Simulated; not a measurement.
# Pt4O8, r2SCAN: a self-consistent calculation at fixed positions

Program: an electronic-structure code (development build), plane waves with its own PAW datasets. The cell is a slab in vacuum. It was generated, and needn't be a real material.

## Input

Lengths are in Å, energies in eV and positions fractional. Keys for the starting density, mixing and convergence are left out.

```yaml
crystal:
  lattice:
    - [6.487712, 0.0, 0.0]
    - [0.074988, 3.244481, 0.0]
    - [0.0, 0.0, 17.034147]
  atoms:
    - { symbol: Pt, position: [0.255842, 0.98595, 0.09421] }
    - { symbol: Pt, position: [0.735805, 0.035229, 0.285595] }
    - { symbol: Pt, position: [0.74912, 0.490554, 0.09234] }
    - { symbol: Pt, position: [0.216887, 0.555858, 0.281312] }
    - { symbol: O, position: [0.548996, 0.02899, 0.075538] }
    - { symbol: O, position: [0.034817, 0.004126, 0.263249] }
    - { symbol: O, position: [0.93575, 0.968977, 0.106185] }
    - { symbol: O, position: [0.414791, 0.053707, 0.298817] }
    - { symbol: O, position: [0.213918, 0.494842, 0.022964] }
    - { symbol: O, position: [0.700304, 0.524476, 0.206155] }
    - { symbol: O, position: [0.287601, 0.543016, 0.162248] }
    - { symbol: O, position: [0.763986, 0.584102, 0.354583] }
kpoints:
  mp_grid: { grid: [3, 6, 1], shift: [0.5, 0.0, 0.0] }
magnetization:
  spin_polarized: false
scf:
  occupations: { method: fermi_dirac, width: 0.1236 }
  lower_state_search: "off"
hamiltonian:
  pseudopotentials: { kind: paw }
  xc: r2scan
basis:
  ecutwfc: 500
```

## Result

- Free energy: -54677.1039 eV per cell, -4556.4253 eV per atom (its zero depends on the PAW datasets)
- Energy extrapolated to zero smearing: -54676.9219 eV per cell
- Valence electrons: 120
- k-points at the start of the run: 10
- Spin: not polarised

Electrons near each atom are the smooth valence density's integral over a sphere (radii in Å: Pt 1.40, O 0.95). The spheres may overlap, only waves up to 11 Å⁻¹ are summed, and the values aren't ionic charges.

| Atom | Electrons |
|---|---|
| Pt 1 | 17.46 |
| Pt 2 | 17.24 |
| Pt 3 | 17.07 |
| Pt 4 | 17.09 |
| O 5 | 5.68 |
| O 6 | 5.75 |
| O 7 | 5.66 |
| O 8 | 5.61 |
| O 9 | 5.54 |
| O 10 | 5.63 |
| O 11 | 5.71 |
| O 12 | 5.58 |

Long-wave Fourier components of the smooth valence density, as the integral over the cell of the density times exp(-iG·r), in electrons:

| h k l | d, Å | Re | Im |
|---|---|---|---|
| 0 0 1 | 17.034 | 36.7 | -88.3 |
| 0 0 2 | 8.517 | -26.6 | -27.3 |
| 1 0 0 | 6.486 | 0.34 | 0.08 |
| 1 0 1 | 6.061 | 1.68 | -7.31 |
| 1 0 -1 | 6.061 | -3.15 | -5.69 |
| 0 0 3 | 5.678 | 17.0 | -8.26 |
| 1 0 2 | 5.160 | -6.51 | -2.42 |
| 1 0 -2 | 5.160 | 2.39 | -4.00 |
| 1 0 3 | 4.272 | 2.72 | 2.95 |
| 1 0 -3 | 4.272 | -3.20 | -3.14 |
| 0 0 4 | 4.258 | -1.38 | -49.6 |
| 1 0 4 | 3.560 | 3.06 | -6.83 |
| 1 0 -4 | 3.560 | 2.10 | -8.88 |
| 0 0 5 | 3.407 | -47.3 | -18.4 |

This state isn't known to be the ground state.
